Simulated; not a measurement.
# Na2O2Hg, PBE: a self-consistent calculation at fixed positions

Program: an electronic-structure code (development build), plane waves with its own PAW datasets. The cell matches entry 1537427 of the Crystallography Open Database, at 1.010 times its volume per atom.

## Input

Lengths are in Å, energies in eV and positions fractional. Keys for the starting density, mixing and convergence are left out.

```yaml
crystal:
  lattice:
    - [0.0, 3.430775, 0.0]
    - [3.430775, 0.0, 0.0]
    - [1.715387, 1.715387, -6.680982]
  atoms:
    - { symbol: Na, position: [0.325, 0.325, 0.35] }
    - { symbol: Na, position: [0.675, 0.675, 0.65] }
    - { symbol: O, position: [0.147, 0.147, 0.706] }
    - { symbol: O, position: [0.853, 0.853, 0.294] }
    - { symbol: Hg, position: [0.0, 0.0, 0.0] }
kpoints:
  mp_grid: { grid: [5, 5, 3], shift: [0.0, 0.0, 0.5] }
magnetization:
  spin_polarized: false
scf:
  occupations: { method: fermi_dirac }
  lower_state_search: "off"
hamiltonian:
  pseudopotentials: { kind: paw }
  xc: pbe
basis:
  ecutwfc: 420
```

## Result

- Free energy: -17921.5950 eV per cell, -3584.3190 eV per atom (its zero depends on the PAW datasets)
- Energy extrapolated to zero smearing: -17921.5950 eV per cell
- Valence electrons: 50
- k-points at the start of the run: 24
- Spin: not polarised

Electrons near each atom are the smooth valence density's integral over a sphere (radii in Å: Na 1.40, O 0.95, Hg 1.40). The spheres may overlap, only waves up to 11 Å⁻¹ are summed, and the values aren't ionic charges.

| Atom | Electrons |
|---|---|
| Na 1 | 8.37 |
| Na 2 | 8.37 |
| O 3 | 5.62 |
| O 4 | 5.62 |
| Hg 5 | 18.91 |

Long-wave Fourier components of the smooth valence density, as its integral over the cell times exp(-iG·r), in electrons:

| h k l | d, Å | Re | Im |
|---|---|---|---|
| 0 0 1 | 6.681 | 4.98 | 0.00 |
| 0 0 2 | 3.341 | 0.83 | 0.00 |
| 0 1 1 | 3.323 | 13.0 | 0.00 |
| 1 0 1 | 3.323 | 13.0 | 0.00 |
| 0 1 0 | 3.323 | 13.0 | 0.00 |
| 1 0 0 | 3.323 | 13.0 | 0.00 |
| 0 1 2 | 2.718 | 16.2 | 0.00 |
| 0 1 -1 | 2.718 | 16.2 | 0.00 |
| 1 0 2 | 2.718 | 16.2 | 0.00 |
| 1 0 -1 | 2.718 | 16.2 | 0.00 |
| 1 1 1 | 2.426 | 29.6 | 0.00 |
| 1 -1 0 | 2.426 | 29.6 | 0.00 |
| 1 1 0 | 2.280 | 0.53 | 0.00 |
| 1 1 2 | 2.280 | 0.53 | 0.00 |

This state isn't known to be the ground state.
